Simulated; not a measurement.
# Ba4Ca2Mo2O12, revPBE: a self-consistent calculation at fixed positions

Program: an electronic-structure code (development build), plane waves with its own PAW datasets. The cell is strained, with displaced atoms. It was generated, and needn't be a real material.

## Input

Lengths are in Å, energies in eV and positions fractional. Keys for the starting density, mixing and convergence are left out.

```yaml
crystal:
  lattice:
    - [-4.195999, 0.138023, 4.071034]
    - [4.234483, 0.077932, 4.109518]
    - [-0.06009, 8.592638, 0.215955]
  atoms:
    - { symbol: Ba, position: [0.004057, 0.495073, 0.251368] }
    - { symbol: Ba, position: [0.501498, 0.999149, 0.751729] }
    - { symbol: Ba, position: [0.005761, 0.496646, 0.749321] }
    - { symbol: Ba, position: [0.497751, 0.986905, 0.251238] }
    - { symbol: Ca, position: [0.996141, 0.995548, 0.002466] }
    - { symbol: Ca, position: [0.506868, 0.510572, 0.502731] }
    - { symbol: Mo, position: [0.003083, 0.006986, 0.500516] }
    - { symbol: Mo, position: [0.496898, 0.505924, 0.002368] }
    - { symbol: O, position: [0.237453, 0.773961, 0.498796] }
    - { symbol: O, position: [0.73045, 0.269055, 0.999902] }
    - { symbol: O, position: [0.993131, 0.988259, 0.274474] }
    - { symbol: O, position: [0.506586, 0.497366, 0.773854] }
    - { symbol: O, position: [0.278403, 0.725597, 0.000327] }
    - { symbol: O, position: [0.769085, 0.220596, 0.495729] }
    - { symbol: O, position: [0.003728, 0.002007, 0.731795] }
    - { symbol: O, position: [0.497937, 0.49808, 0.233997] }
    - { symbol: O, position: [0.271795, 0.266598, 0.007419] }
    - { symbol: O, position: [0.766574, 0.774948, 0.501137] }
    - { symbol: O, position: [0.227278, 0.219939, 0.502118] }
    - { symbol: O, position: [0.724583, 0.749405, 0.002124] }
kpoints:
  mp_grid: { grid: [3, 3, 2], shift: [0.0, 0.0, 0.0] }
magnetization:
  spin_polarized: false
scf:
  occupations: { method: tetrahedron }
  lower_state_search: "off"
hamiltonian:
  pseudopotentials: { kind: paw }
  xc: revpbe
basis:
  ecutwfc: 420
```

## Result

- Free energy: -44234.5119 eV per cell, -2211.7256 eV per atom (its zero depends on the PAW datasets)
- Valence electrons: 160
- k-points at the start of the run: 10
- Spin: not polarised

Electrons near each atom are the smooth valence density's integral over a sphere (radii in Å: Ba 1.40, Ca 1.40, Mo 1.40, O 0.95). The spheres may overlap, only waves up to 11 Å⁻¹ are summed, and the values aren't ionic charges.

| Atom | Electrons |
|---|---|
| Ba 1 | 7.36 |
| Ba 2 | 7.36 |
| Ba 3 | 7.35 |
| Ba 4 | 7.37 |
| Ca 5 | 8.86 |
| Ca 6 | 8.83 |
| Mo 7 | 13.90 |
| Mo 8 | 13.67 |
| O 9 | 5.71 |
| O 10 | 5.69 |
| O 11 | 5.70 |
| O 12 | 5.69 |
| O 13 | 5.75 |
| O 14 | 5.73 |
| O 15 | 5.69 |
| O 16 | 5.68 |
| O 17 | 5.73 |
| O 18 | 5.74 |
| O 19 | 5.79 |
| O 20 | 5.74 |

Long-wave Fourier components of the smooth valence density, as its integral over the cell times exp(-iG·r), in electrons:

| h k l | d, Å | Re | Im |
|---|---|---|---|
| 0 0 1 | 8.583 | -0.19 | -0.59 |
| 0 1 0 | 5.896 | 1.72 | 1.25 |
| 1 0 0 | 5.839 | -0.88 | 0.03 |
| 1 0 1 | 4.937 | -14.7 | 0.00 |
| 0 1 1 | 4.923 | -13.8 | 0.37 |
| 0 1 -1 | 4.800 | -14.9 | 0.22 |
| 1 0 -1 | 4.726 | -14.2 | -0.14 |
| 0 0 2 | 4.292 | 33.7 | -0.16 |
| 1 -1 0 | 4.215 | 33.8 | 3.04 |
| 1 1 0 | 4.086 | 33.5 | -1.31 |
| 1 -1 1 | 3.805 | 0.49 | 0.63 |
| 1 1 1 | 3.766 | 0.29 | 2.02 |
| 1 -1 -1 | 3.762 | -0.51 | 0.89 |
| 1 1 -1 | 3.618 | -0.77 | 2.10 |

This state isn't known to be the ground state.
